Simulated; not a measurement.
# I3RbGe, PBE +U: a self-consistent calculation at fixed positions

Program: an electronic-structure code (development build), plane waves with its own PAW datasets. The cell is a known structure type with other elements put in, at an estimated volume. It was generated, and needn't be a real material.

## Input

Lengths are in Å, energies in eV and positions fractional. Keys for the starting density, mixing and convergence are left out.

```yaml
crystal:
  lattice:
    - [4.217978, 2.435246, 3.569501]
    - [-4.217978, 2.435246, 3.569501]
    - [0.0, -4.870503, 3.569501]
  atoms:
    - { symbol: I, position: [0.50693, 0.99874, 0.50693] }
    - { symbol: I, position: [0.50693, 0.50693, 0.99874] }
    - { symbol: I, position: [0.99874, 0.50693, 0.50693] }
    - { symbol: Rb, position: [0.01, 0.01, 0.01] }
    - { symbol: Ge, position: [0.53943, 0.53943, 0.53943] }
kpoints:
  mp_grid: { grid: [3, 3, 3], shift: [0.0, 0.0, 0.0] }
magnetization:
  spin_polarized: false
scf:
  occupations: { method: fermi_dirac }
  lower_state_search: "off"
hamiltonian:
  pseudopotentials: { kind: paw }
  xc: pbe
  hubbard:
    projectors: all-electron-ortho-atomic
    sites: [{ species: I, l: p, u_eff: 2.44 }]
basis:
  ecutwfc: 420
```

## Result

- Free energy: -30103.2712 eV per cell, -6020.6542 eV per atom (its zero depends on the PAW datasets)
- Energy extrapolated to zero smearing: -30103.2712 eV per cell
- Valence electrons: 74
- k-points at the start of the run: 6
- Spin: not polarised

Electrons near each atom are the smooth valence density's integral over a sphere (radii in Å: I 1.40, Rb 1.40, Ge 1.40). The spheres may overlap, only waves up to 11 Å⁻¹ are summed, and the values aren't ionic charges.

| Atom | Electrons |
|---|---|
| I 1 | 15.12 |
| I 2 | 15.12 |
| I 3 | 15.12 |
| Rb 4 | 7.39 |
| Ge 5 | 12.48 |

Eigenvalues of the Hubbard occupation matrices (for one spin):

- I 1 5p: 0.76 0.97 0.97
- I 2 5p: 0.76 0.97 0.97
- I 3 5p: 0.76 0.97 0.97

Long-wave Fourier components of the smooth valence density, as the integral over the cell of the density times exp(-iG·r), in electrons:

| h k l | d, Å | Re | Im |
|---|---|---|---|
| 0 1 0 | 6.035 | -19.7 | 3.98 |
| 1 0 0 | 6.035 | -19.7 | 3.98 |
| 0 0 1 | 6.035 | -19.7 | 3.98 |
| 0 1 1 | 4.319 | 2.59 | -6.26 |
| 1 0 1 | 4.319 | 2.59 | -6.26 |
| 1 1 0 | 4.319 | 2.59 | -6.26 |
| 1 -1 0 | 4.218 | 4.00 | 0.00 |
| 0 1 -1 | 4.218 | 4.00 | 0.00 |
| 1 0 -1 | 4.218 | 4.00 | 0.00 |
| 1 1 1 | 3.570 | 31.9 | 3.34 |
| 1 1 -1 | 3.457 | 28.9 | 1.31 |
| 1 -1 1 | 3.457 | 28.9 | 1.31 |
| 1 -1 -1 | 3.457 | 28.9 | -1.31 |
| 0 2 0 | 3.018 | 43.1 | -6.65 |

This state isn't known to be the ground state.
